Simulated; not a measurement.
# N8Be4Si4, a composed functional: a self-consistent calculation at fixed positions

Program: an electronic-structure code (development build), plane waves with its own PAW datasets. The cell is strained, with displaced atoms. It was generated, and needn't be a real material.

## Input

Lengths are in Å, energies in eV and positions fractional. Keys for the starting density, mixing and convergence are left out.

```yaml
crystal:
  lattice:
    - [4.889746, 0.003466, 0.000185]
    - [0.004002, 5.674371, 0.007588]
    - [0.000174, 0.006171, 4.534572]
  atoms:
    - { symbol: "N", position: [0.10175, 0.114542, 0.351759] }
    - { symbol: "N", position: [0.924256, 0.88054, 0.876571] }
    - { symbol: "N", position: [0.42498, 0.620979, 0.852048] }
    - { symbol: "N", position: [0.561604, 0.391342, 0.363387] }
    - { symbol: Be, position: [0.081725, 0.633066, 0.006348] }
    - { symbol: Be, position: [0.975255, 0.393193, 0.521734] }
    - { symbol: Be, position: [0.442292, 0.08506, 0.51224] }
    - { symbol: Be, position: [0.58076, 0.870554, 0.001738] }
    - { symbol: "N", position: [0.097079, 0.631627, 0.360637] }
    - { symbol: "N", position: [0.95853, 0.376545, 0.835952] }
    - { symbol: "N", position: [0.400412, 0.109247, 0.845495] }
    - { symbol: "N", position: [0.62797, 0.910596, 0.371602] }
    - { symbol: Si, position: [0.107401, 0.170819, 0.981383] }
    - { symbol: Si, position: [0.905114, 0.874888, 0.545958] }
    - { symbol: Si, position: [0.405529, 0.613925, 0.50271] }
    - { symbol: Si, position: [0.575975, 0.370853, 0.996801] }
kpoints:
  mp_grid: { grid: [4, 3, 4], shift: [0.5, 0.0, 0.5] }
magnetization:
  spin_polarized: false
scf:
  occupations: { method: fermi_dirac, width: 0.035 }
  lower_state_search: "off"
hamiltonian:
  pseudopotentials: { kind: paw }
  xc: { exchange: r2scan, correlation: pbe }
basis:
  ecutwfc: 500
```

## Result

- Free energy: -6024.4665 eV per cell, -376.5292 eV per atom (its zero depends on the PAW datasets)
- Energy extrapolated to zero smearing: -6024.4665 eV per cell
- Valence electrons: 64
- k-points at the start of the run: 24
- Spin: not polarised

Electrons near each atom are the smooth valence density's integral over a sphere (radii in Å: N 1.02, Be 1.31, Si 1.40). The spheres may overlap, only waves up to 11 Å⁻¹ are summed, and the values aren't ionic charges.

| Atom | Electrons |
|---|---|
| N 1 | 5.28 |
| N 2 | 5.50 |
| N 3 | 5.50 |
| N 4 | 5.42 |
| Be 5 | 3.80 |
| Be 6 | 4.15 |
| Be 7 | 4.46 |
| Be 8 | 3.48 |
| N 9 | 5.47 |
| N 10 | 5.57 |
| N 11 | 5.51 |
| N 12 | 5.47 |
| Si 13 | 6.70 |
| Si 14 | 6.54 |
| Si 15 | 6.46 |
| Si 16 | 5.24 |

Long-wave Fourier components of the smooth valence density, as the integral over the cell of the density times exp(-iG·r), in electrons:

| h k l | d, Å | Re | Im |
|---|---|---|---|
| 0 1 0 | 5.674 | 0.55 | -0.10 |
| 1 0 0 | 4.890 | 0.59 | -2.44 |
| 0 0 1 | 4.535 | -0.92 | 1.57 |
| 1 1 0 | 3.707 | -0.05 | 2.09 |
| 1 -1 0 | 3.702 | 3.56 | 1.35 |
| 0 1 1 | 3.547 | 0.15 | -1.82 |
| 0 1 -1 | 3.538 | -0.08 | -1.22 |
| 1 0 1 | 3.325 | 1.41 | -0.29 |
| 1 0 -1 | 3.325 | 0.20 | -1.13 |
| 1 1 1 | 2.873 | 1.96 | -3.03 |
| 1 -1 -1 | 2.870 | 1.61 | 0.16 |
| 1 1 -1 | 2.867 | -2.16 | -0.53 |
| 1 -1 1 | 2.865 | -0.19 | -1.21 |
| 0 2 0 | 2.837 | 3.50 | -0.13 |

This state isn't known to be the ground state.
